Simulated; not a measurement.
# CaSnB2O6, PBEsol: a self-consistent calculation at fixed positions

Program: an electronic-structure code (development build), plane waves with its own PAW datasets. The cell is strained, with displaced atoms. It was generated, and needn't be a real material.

## Input

Lengths are in Å, energies in eV and positions fractional. Keys for the starting density, mixing and convergence are left out.

```yaml
crystal:
  lattice:
    - [2.343743, 4.079548, 0.012796]
    - [-2.361107, 4.089573, 0.080601]
    - [-2.430131, 1.426025, 5.138845]
  atoms:
    - { symbol: Ca, position: [0.987724, 0.996883, 0.013698] }
    - { symbol: Sn, position: [0.523987, 0.968983, 0.528334] }
    - { symbol: B, position: [0.232037, 0.530295, 0.71716] }
    - { symbol: B, position: [0.74907, 0.502599, 0.274994] }
    - { symbol: O, position: [0.528381, 0.216222, 0.724862] }
    - { symbol: O, position: [0.272851, 0.776592, 0.720208] }
    - { symbol: O, position: [0.941295, 0.536939, 0.744627] }
    - { symbol: O, position: [0.499272, 0.773513, 0.287715] }
    - { symbol: O, position: [0.72966, 0.238067, 0.260068] }
    - { symbol: O, position: [0.063743, 0.462361, 0.262828] }
kpoints:
  mp_grid: { grid: [5, 5, 4], shift: [0.5, 0.5, 0.5] }
magnetization:
  spin_polarized: false
scf:
  occupations: { method: fermi_dirac }
  lower_state_search: "off"
hamiltonian:
  pseudopotentials: { kind: paw }
  xc: pbesol
basis:
  ecutwfc: 420
```

## Result

- Free energy: -11421.5063 eV per cell, -1142.1506 eV per atom (its zero depends on the PAW datasets)
- Energy extrapolated to zero smearing: -11421.5063 eV per cell
- Valence electrons: 66
- k-points at the start of the run: 50
- Spin: not polarised

Electrons near each atom are the smooth valence density's integral over a sphere (radii in Å: Ca 1.40, Sn 1.40, B 1.15, O 0.95). The spheres may overlap, only waves up to 11 Å⁻¹ are summed, and the values aren't ionic charges.

| Atom | Electrons |
|---|---|
| Ca 1 | 8.85 |
| Sn 2 | 13.31 |
| B 3 | 5.71 |
| B 4 | 6.00 |
| O 5 | 5.92 |
| O 6 | 6.06 |
| O 7 | 6.03 |
| O 8 | 6.03 |
| O 9 | 5.95 |
| O 10 | 5.91 |

Long-wave Fourier components of the smooth valence density, as the integral over the cell of the density times exp(-iG·r), in electrons:

| h k l | d, Å | Re | Im |
|---|---|---|---|
| 0 0 1 | 5.087 | -7.97 | 1.16 |
| 0 1 1 | 3.980 | -5.09 | -0.80 |
| 1 1 0 | 3.922 | -3.85 | -0.11 |
| 1 0 0 | 3.919 | -4.59 | 2.76 |
| 1 1 1 | 3.635 | 6.52 | -0.23 |
| 1 0 -1 | 3.611 | 9.11 | 1.77 |
| 0 1 0 | 3.546 | 5.75 | 2.13 |
| 0 1 2 | 2.840 | 20.0 | -2.27 |
| 1 0 1 | 2.764 | 20.2 | -1.81 |
| 1 1 -1 | 2.756 | 19.0 | 2.72 |
| 0 0 2 | 2.543 | -13.5 | -3.36 |
| 1 1 2 | 2.472 | 2.12 | 0.27 |
| 1 0 -2 | 2.458 | 0.76 | -0.88 |
| 0 1 -1 | 2.402 | 0.78 | -3.30 |

This state isn't known to be the ground state.
